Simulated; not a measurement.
# Au2Si2Er, PBE: a self-consistent calculation at fixed positions

Program: an electronic-structure code (development build), plane waves with its own PAW datasets. The cell is a crystal's, with a point defect. It was generated, and needn't be a real material.

## Input

Lengths are in Å, energies in eV and positions fractional. Keys for the starting density, mixing and convergence are left out.

```yaml
crystal:
  lattice:
    - [-0.017426, 4.399073, -0.149226]
    - [4.441914, -0.017426, 0.005126]
    - [2.206102, 2.36962, -5.264878]
  atoms:
    - { symbol: Au, position: [0.721787, 0.260586, 0.498148] }
    - { symbol: Au, position: [0.292587, 0.743466, 0.47298] }
    - { symbol: Si, position: [0.007391, 0.009122, 0.974975] }
    - { symbol: Er, position: [0.373536, 0.375743, 0.216345] }
    - { symbol: Si, position: [0.627664, 0.618291, 0.770162] }
kpoints:
  mp_grid: { grid: [5, 5, 4], shift: [0.0, 0.0, 0.5] }
magnetization:
  spin_polarized: false
scf:
  occupations: { method: fermi_dirac }
  lower_state_search: "off"
hamiltonian:
  pseudopotentials: { kind: paw }
  xc: pbe
basis:
  ecutwfc: 420
```

## Result

- Free energy: -39653.7753 eV per cell, -7930.7551 eV per atom (its zero depends on the PAW datasets)
- Energy extrapolated to zero smearing: -39653.4981 eV per cell
- Valence electrons: 68
- k-points at the start of the run: 50
- Spin: not polarised

Electrons near each atom are the smooth valence density's integral over a sphere (radii in Å: Au 1.40, Si 1.40, Er 1.40). The spheres may overlap, only waves up to 11 Å⁻¹ are summed, and the values aren't ionic charges.

| Atom | Electrons |
|---|---|
| Au 1 | 17.99 |
| Au 2 | 18.00 |
| Si 3 | 2.73 |
| Er 4 | 20.53 |
| Si 5 | 3.38 |

Long-wave Fourier components of the smooth valence density, as the integral over the cell of the density times exp(-iG·r), in electrons:

| h k l | d, Å | Re | Im |
|---|---|---|---|
| 0 0 1 | 5.184 | -24.8 | -18.2 |
| 1 0 1 | 4.146 | -10.1 | 8.44 |
| 0 1 0 | 4.086 | -13.3 | -10.8 |
| 0 1 1 | 4.080 | -10.2 | 8.58 |
| 1 0 0 | 3.948 | -17.6 | -10.5 |
| 1 -1 0 | 3.135 | -6.14 | 0.91 |
| 1 1 1 | 3.111 | -7.27 | 2.32 |
| 1 0 2 | 2.811 | 4.52 | 12.3 |
| 1 -1 1 | 2.744 | 25.0 | -11.2 |
| 0 1 -1 | 2.730 | 7.83 | -10.9 |
| 0 1 2 | 2.725 | 1.45 | 11.4 |
| 1 1 2 | 2.724 | 27.7 | -8.88 |
| 1 0 -1 | 2.630 | 14.2 | -11.5 |
| 1 -1 -1 | 2.625 | 22.3 | 9.91 |

This state isn't known to be the ground state. Spin polarisation was switched off, and a magnetic state may lie much lower.
